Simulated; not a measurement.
# CdOGeLi, r2SCAN: a self-consistent calculation at fixed positions

Program: an electronic-structure code (development build), plane waves with its own PAW datasets. The system is an isolated atom, molecule or cluster in a periodic box.

## Input

Lengths are in Å, energies in eV and positions fractional. Keys for the starting density, mixing and convergence are left out.

```yaml
crystal:
  lattice:
    - [10.518631, 0.0, 0.0]
    - [0.0, 11.770688, 0.0]
    - [0.0, 0.0, 12.185688]
  atoms:
    - { symbol: Cd, position: [0.432345027, 0.56211607, 0.373198278] }
    - { symbol: O, position: [0.567654973, 0.546537112, 0.500126763] }
    - { symbol: Ge, position: [0.525103476, 0.613643833, 0.626801722] }
    - { symbol: Li, position: [0.557705412, 0.386356167, 0.506815757] }
kpoints:
  mp_grid: { grid: [1, 1, 1], shift: [0.0, 0.0, 0.0] }
magnetization:
  spin_polarized: false
scf:
  occupations: { method: fermi_dirac }
  lower_state_search: "off"
hamiltonian:
  pseudopotentials: { kind: paw }
  xc: r2scan
basis:
  ecutwfc: 500
```

## Result

- Free energy: -13340.9083 eV per cell, -3335.2271 eV per atom (its zero depends on the PAW datasets)
- Energy extrapolated to zero smearing: -13340.8086 eV per cell
- Valence electrons: 43
- k-points at the start of the run: 1
- Spin: not polarised

Electrons near each atom are the smooth valence density's integral over a sphere (radii in Å: Cd 1.40, O 0.95, Ge 1.40, Li 1.40). The spheres may overlap, only waves up to 11 Å⁻¹ are summed, and the values aren't ionic charges.

| Atom | Electrons |
|---|---|
| Cd 1 | 18.73 |
| O 2 | 5.71 |
| Ge 3 | 12.96 |
| Li 4 | 2.64 |

Long-wave Fourier components of the smooth valence density, as its integral over the cell times exp(-iG·r), in electrons:

| h k l | d, Å | Re | Im |
|---|---|---|---|
| 0 0 1 | 12.186 | -31.6 | -4.24 |
| 0 1 0 | 11.771 | -36.1 | 16.5 |
| 1 0 0 | 10.519 | -38.7 | -2.63 |
| 0 1 1 | 8.466 | 25.8 | -5.84 |
| 0 1 -1 | 8.466 | 27.7 | -16.7 |
| 1 0 1 | 7.963 | 21.3 | 3.64 |
| 1 0 -1 | 7.963 | 35.7 | -2.19 |
| 1 1 0 | 7.843 | 33.9 | -12.4 |
| 1 -1 0 | 7.843 | 31.1 | 17.7 |
| 1 1 1 | 6.595 | -17.4 | 2.29 |
| 1 1 -1 | 6.595 | -32.4 | 16.5 |
| 1 -1 1 | 6.595 | -18.3 | -12.4 |
| 1 -1 -1 | 6.595 | -28.1 | -9.95 |
| 0 0 2 | 6.093 | 7.09 | 5.34 |

This state isn't known to be the ground state.
